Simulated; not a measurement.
# PtPb6Ca, PBE: a self-consistent calculation at fixed positions

Program: an electronic-structure code (development build), plane waves with its own PAW datasets. The cell is a known structure type with other elements put in, then strained and with its atoms displaced. It was generated, and needn't be a real material.

## Input

Lengths are in Å, energies in eV and positions fractional. Keys for the starting density, mixing and convergence are left out.

```yaml
crystal:
  lattice:
    - [6.80059, -0.024745, -0.183589]
    - [-3.421725, 5.813331, 0.101582]
    - [-3.58005, 1.956651, 6.456324]
  atoms:
    - { symbol: Pt, position: [0.011036, 0.003456, 0.995587] }
    - { symbol: Pb, position: [0.258616, 0.087822, 0.819173] }
    - { symbol: Pb, position: [0.905483, 0.352026, 0.80874] }
    - { symbol: Pb, position: [0.643622, 0.743872, 0.795993] }
    - { symbol: Pb, position: [0.75469, 0.909568, 0.206029] }
    - { symbol: Pb, position: [0.112617, 0.64736, 0.22562] }
    - { symbol: Pb, position: [0.363267, 0.24687, 0.213842] }
    - { symbol: Ca, position: [0.488749, 0.496096, 0.493823] }
kpoints:
  mp_grid: { grid: [3, 3, 3], shift: [0.0, 0.5, 0.0] }
magnetization:
  spin_polarized: false
scf:
  occupations: { method: gaussian, width: 0.0348 }
  lower_state_search: "off"
hamiltonian:
  pseudopotentials: { kind: paw }
  xc: pbe
basis:
  ecutwfc: 420
```

## Result

- Free energy: -85772.5839 eV per cell, -10721.5730 eV per atom (its zero depends on the PAW datasets)
- Energy extrapolated to zero smearing: -85772.5819 eV per cell
- Valence electrons: 112
- k-points at the start of the run: 14
- Spin: not polarised

Electrons near each atom are the smooth valence density's integral over a sphere (radii in Å: Pt 1.40, Pb 1.40, Ca 1.40). The spheres may overlap, only waves up to 11 Å⁻¹ are summed, and the values aren't ionic charges.

| Atom | Electrons |
|---|---|
| Pt 1 | 18.06 |
| Pb 2 | 12.24 |
| Pb 3 | 12.23 |
| Pb 4 | 12.16 |
| Pb 5 | 12.09 |
| Pb 6 | 12.24 |
| Pb 7 | 12.21 |
| Ca 8 | 8.73 |

Long-wave Fourier components of the smooth valence density, as its integral over the cell times exp(-iG·r), in electrons:

| h k l | d, Å | Re | Im |
|---|---|---|---|
| 0 0 1 | 6.354 | 27.9 | -1.41 |
| 1 -1 -1 | 5.697 | 11.9 | -1.98 |
| 0 1 0 | 5.545 | 12.6 | -0.40 |
| 1 0 0 | 5.518 | 10.5 | -2.33 |
| 1 0 -1 | 5.085 | 32.1 | -0.96 |
| 0 1 1 | 4.962 | 32.0 | -2.00 |
| 1 -1 0 | 4.900 | 29.6 | -0.53 |
| 1 -1 -2 | 3.793 | 13.1 | -0.73 |
| 0 1 -1 | 3.677 | 16.4 | -1.88 |
| 1 0 1 | 3.615 | 12.7 | 0.15 |
| 2 -1 -1 | 3.397 | -5.80 | -1.00 |
| 1 -2 -1 | 3.371 | -6.99 | -0.94 |
| 1 1 0 | 3.350 | -3.39 | -0.31 |
| 1 0 -2 | 3.261 | 4.32 | -3.02 |

This state isn't known to be the ground state.
